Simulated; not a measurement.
# PbTiO3, HSE06: a self-consistent calculation at fixed positions

Program: an electronic-structure code (development build), plane waves with its own PAW datasets. The cell matches entry 2107529 of the Crystallography Open Database, at 1.049 times its volume per atom.

## Input

Lengths are in Å, energies in eV and positions fractional. Keys for the starting density, mixing and convergence are left out.

```yaml
crystal:
  lattice:
    - [4.02753969, 0.0, 0.0]
    - [0.0, 4.02753969, 0.0]
    - [0.0, 0.0, 4.02753969]
  atoms:
    - { symbol: Pb, position: [0.0, 0.0, 0.0] }
    - { symbol: Ti, position: [0.5, 0.5, 0.5], spin: 1.0 }
    - { symbol: O, position: [0.0, 0.5, 0.5] }
    - { symbol: O, position: [0.5, 0.0, 0.5] }
    - { symbol: O, position: [0.5, 0.5, 0.0] }
kpoints:
  mp_grid: { grid: [3, 3, 3], shift: [0, 0, 0] }
magnetization:
  spin_polarized: true
scf:
  occupations: { method: fermi_dirac }
hamiltonian:
  pseudopotentials: { kind: paw }
  xc: hse06
basis:
  ecutwfc: 420
```

## Result

The hybrid ran on the mesh above. Its free energy and density were then corrected to a 5×5×5 mesh, by adding the change that a PBE run showed between the two meshes.

- Free energy: -16114.5559 eV per cell, -3222.9112 eV per atom (its zero depends on the PAW datasets)
- Valence electrons: 44
- k-points at the start of the run: 4
- Spin: collinear, with every site's spin moment under 0.01 μB

Electrons near each atom are the smooth valence density's integral over a sphere (radii in Å: Pb 1.40, Ti 1.40, O 0.95). The spheres may overlap, only waves up to 11 Å⁻¹ are summed, and the values aren't ionic charges.

| Atom | Electrons |
|---|---|
| Pb 1 | 11.71 |
| Ti 2 | 11.44 |
| O 3 | 5.70 |
| O 4 | 5.70 |
| O 5 | 5.70 |

Long-wave Fourier components of the smooth valence density, as its integral over the cell times exp(-iG·r), in electrons:

| h k l | d, Å | Re | Im |
|---|---|---|---|
| 0 0 1 | 4.027 | -4.32 | 0.00 |
| 0 1 0 | 4.027 | -4.32 | 0.00 |
| 1 0 0 | 4.027 | -4.32 | 0.00 |
| 0 1 1 | 2.848 | 9.42 | 0.00 |
| 0 1 -1 | 2.848 | 9.42 | 0.00 |
| 1 0 1 | 2.848 | 9.42 | 0.00 |
| 1 0 -1 | 2.848 | 9.42 | 0.00 |
| 1 1 0 | 2.848 | 9.42 | 0.00 |
| 1 -1 0 | 2.848 | 9.42 | 0.00 |
| 1 1 1 | 2.325 | 10.9 | 0.00 |
| 1 1 -1 | 2.325 | 10.9 | 0.00 |
| 1 -1 1 | 2.325 | 10.9 | 0.00 |
| 1 -1 -1 | 2.325 | 10.9 | 0.00 |
| 0 0 2 | 2.014 | 18.3 | 0.00 |

This state isn't known to be the ground state. A hybrid can settle in a wrong state on a partly filled d or f shell, so these values are doubtful.
